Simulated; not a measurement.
# Se8Mg2Ag6, a composed functional: a self-consistent calculation at fixed positions

Program: an electronic-structure code (development build), plane waves with its own PAW datasets. The cell is a known structure type with other elements put in, at an estimated volume, with no exact symmetry. It was generated, and needn't be a real material.

## Input

Lengths are in Å, energies in eV and positions fractional. Keys for the starting density, mixing and convergence are left out.

```yaml
crystal:
  lattice:
    - [7.71034518, -0.02255481, 0.01325909]
    - [-0.01953674, 6.73139267, 0.00141153]
    - [0.01100024, 0.00135214, 6.36145858]
  atoms:
    - { symbol: Se, position: [0.47638, 0.332748, 0.110556] }
    - { symbol: Se, position: [0.98041, 0.636093, 0.675392] }
    - { symbol: Se, position: [0.23233, 0.130043, 0.639047] }
    - { symbol: Se, position: [0.266917, 0.855594, 0.124091] }
    - { symbol: Se, position: [0.757016, 0.120859, 0.66714] }
    - { symbol: Se, position: [0.779205, 0.880267, 0.125283] }
    - { symbol: Mg, position: [0.508206, 0.643312, 0.009797] }
    - { symbol: Mg, position: [0.02829, 0.328756, 0.513755] }
    - { symbol: Ag, position: [0.535086, 0.34344, 0.493761] }
    - { symbol: Ag, position: [0.998071, 0.636182, 0.989891] }
    - { symbol: Se, position: [0.477813, 0.662342, 0.660233] }
    - { symbol: Se, position: [0.968255, 0.325075, 0.181965] }
    - { symbol: Ag, position: [0.241625, 0.145921, 0.009087] }
    - { symbol: Ag, position: [0.244582, 0.818623, 0.471034] }
    - { symbol: Ag, position: [0.735129, 0.183627, 0.003005] }
    - { symbol: Ag, position: [0.749748, 0.857546, 0.498665] }
kpoints:
  mp_grid: { grid: [3, 3, 3], shift: [0.0, 0.0, 0.5] }
magnetization:
  spin_polarized: false
scf:
  occupations: { method: fermi_dirac, width: 0.0159 }
  lower_state_search: "off"
hamiltonian:
  pseudopotentials: { kind: paw }
  xc: { exchange: { rpbe: 0.11, slater: 0.89 }, correlation: lyp }
basis:
  ecutwfc: 420
```

## Result

- Free energy: -91195.2033 eV per cell, -5699.7002 eV per atom (its zero depends on the PAW datasets)
- Energy extrapolated to zero smearing: -91195.2000 eV per cell
- Valence electrons: 262
- k-points at the start of the run: 14
- Spin: not polarised

Electrons near each atom are the smooth valence density's integral over a sphere (radii in Å: Se 1.40, Mg 1.40, Ag 1.40). The spheres may overlap, only waves up to 11 Å⁻¹ are summed, and the values aren't ionic charges.

| Atom | Electrons |
|---|---|
| Se 1 | 15.49 |
| Se 2 | 15.75 |
| Se 3 | 15.31 |
| Se 4 | 15.70 |
| Se 5 | 15.80 |
| Se 6 | 15.36 |
| Mg 7 | 9.59 |
| Mg 8 | 9.77 |
| Ag 9 | 18.17 |
| Ag 10 | 18.72 |
| Se 11 | 15.25 |
| Se 12 | 15.37 |
| Ag 13 | 18.71 |
| Ag 14 | 18.46 |
| Ag 15 | 18.82 |
| Ag 16 | 18.57 |

Long-wave Fourier components of the smooth valence density, as its integral over the cell times exp(-iG·r), in electrons:

| h k l | d, Å | Re | Im |
|---|---|---|---|
| 1 0 0 | 7.710 | 3.49 | 3.25 |
| 0 1 0 | 6.731 | 13.9 | -4.01 |
| 0 0 1 | 6.361 | 7.00 | 2.08 |
| 1 -1 0 | 5.085 | -6.34 | -9.94 |
| 1 1 0 | 5.056 | 7.93 | 10.1 |
| 1 0 1 | 4.915 | 6.25 | 0.63 |
| 1 0 -1 | 4.899 | 12.7 | -0.91 |
| 0 1 1 | 4.625 | -7.19 | -17.6 |
| 0 1 -1 | 4.622 | 5.05 | -10.5 |
| 1 -1 1 | 3.976 | -8.34 | -8.09 |
| 1 -1 -1 | 3.968 | -5.83 | -11.2 |
| 1 1 1 | 3.963 | -9.94 | -2.07 |
| 1 1 -1 | 3.953 | -3.47 | 8.17 |
| 2 0 0 | 3.855 | -15.6 | 5.75 |

This state isn't known to be the ground state.
